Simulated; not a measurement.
# Te2OsSc6, PBEsol with spin-orbit coupling: a self-consistent calculation at fixed positions

Program: an electronic-structure code (development build), plane waves with its own PAW datasets. The cell is strained, with displaced atoms. It was generated, and needn't be a real material.

## Input

Lengths are in Å, energies in eV and positions fractional. Keys for the starting density, mixing and convergence are left out.

```yaml
crystal:
  lattice:
    - [7.532492, -0.041842, -0.08714]
    - [-3.802482, 6.61814, -0.057415]
    - [-0.044147, -0.059076, 3.857893]
  atoms:
    - { symbol: Te, position: [0.324194, 0.66647, 0.99202] }
    - { symbol: Te, position: [0.666827, 0.322792, 0.015424] }
    - { symbol: Os, position: [0.003007, 0.990155, 0.479801] }
    - { symbol: Sc, position: [0.605373, 0.989157, 0.526496] }
    - { symbol: Sc, position: [0.395718, 0.39845, 0.519304] }
    - { symbol: Sc, position: [0.002946, 0.615461, 0.518699] }
    - { symbol: Sc, position: [0.23924, 0.012866, 0.99564] }
    - { symbol: Sc, position: [0.762722, 0.761027, 0.009787] }
    - { symbol: Sc, position: [0.014313, 0.238397, 0.013491] }
kpoints:
  mp_grid: { grid: [3, 3, 5], shift: [0.0, 0.0, 0.5] }
magnetization:
  noncollinear: true
  spin_orbit: true
scf:
  occupations: { method: fermi_dirac, width: 0.0277 }
hamiltonian:
  pseudopotentials: { kind: paw_fr }
  xc: pbesol
basis:
  ecutwfc: 420
```

## Result

- Free energy: -37762.9922 eV per cell, -4195.8880 eV per atom (its zero depends on the PAW datasets)
- Energy extrapolated to zero smearing: -37762.9805 eV per cell
- Valence electrons: 114
- k-points at the start of the run: 23
- Spin: spinor wavefunctions, with every site's spin moment under 0.01 μB

Electrons near each atom are the smooth valence density's integral over a sphere (radii in Å: Te 1.40, Os 1.40, Sc 1.40). The spheres may overlap, only waves up to 11 Å⁻¹ are summed, and the values aren't ionic charges.

| Atom | Electrons |
|---|---|
| Te 1 | 14.32 |
| Te 2 | 14.29 |
| Os 3 | 15.06 |
| Sc 4 | 9.54 |
| Sc 5 | 9.54 |
| Sc 6 | 9.58 |
| Sc 7 | 9.87 |
| Sc 8 | 9.80 |
| Sc 9 | 9.76 |

Long-wave Fourier components of the smooth valence density, as its integral over the cell times exp(-iG·r), in electrons:

| h k l | d, Å | Re | Im |
|---|---|---|---|
| 0 1 0 | 6.595 | 6.63 | 0.96 |
| 1 -1 0 | 6.572 | 6.43 | -0.86 |
| 1 0 0 | 6.507 | 6.33 | -1.65 |
| 0 0 1 | 3.856 | 11.4 | 0.20 |
| 1 -2 0 | 3.816 | 17.9 | 1.64 |
| 1 1 0 | 3.778 | 16.0 | 4.45 |
| 2 -1 0 | 3.765 | 18.1 | -4.28 |
| 0 1 -1 | 3.374 | -6.45 | -1.27 |
| 1 0 -1 | 3.370 | -9.66 | 1.77 |
| 1 -1 -1 | 3.333 | -7.92 | 2.74 |
| 1 -1 1 | 3.318 | -9.61 | -1.58 |
| 0 2 0 | 3.297 | 1.28 | 0.03 |
| 2 -2 0 | 3.286 | 4.25 | -1.29 |
| 0 1 1 | 3.285 | -9.29 | -3.53 |

This state isn't known to be the ground state.
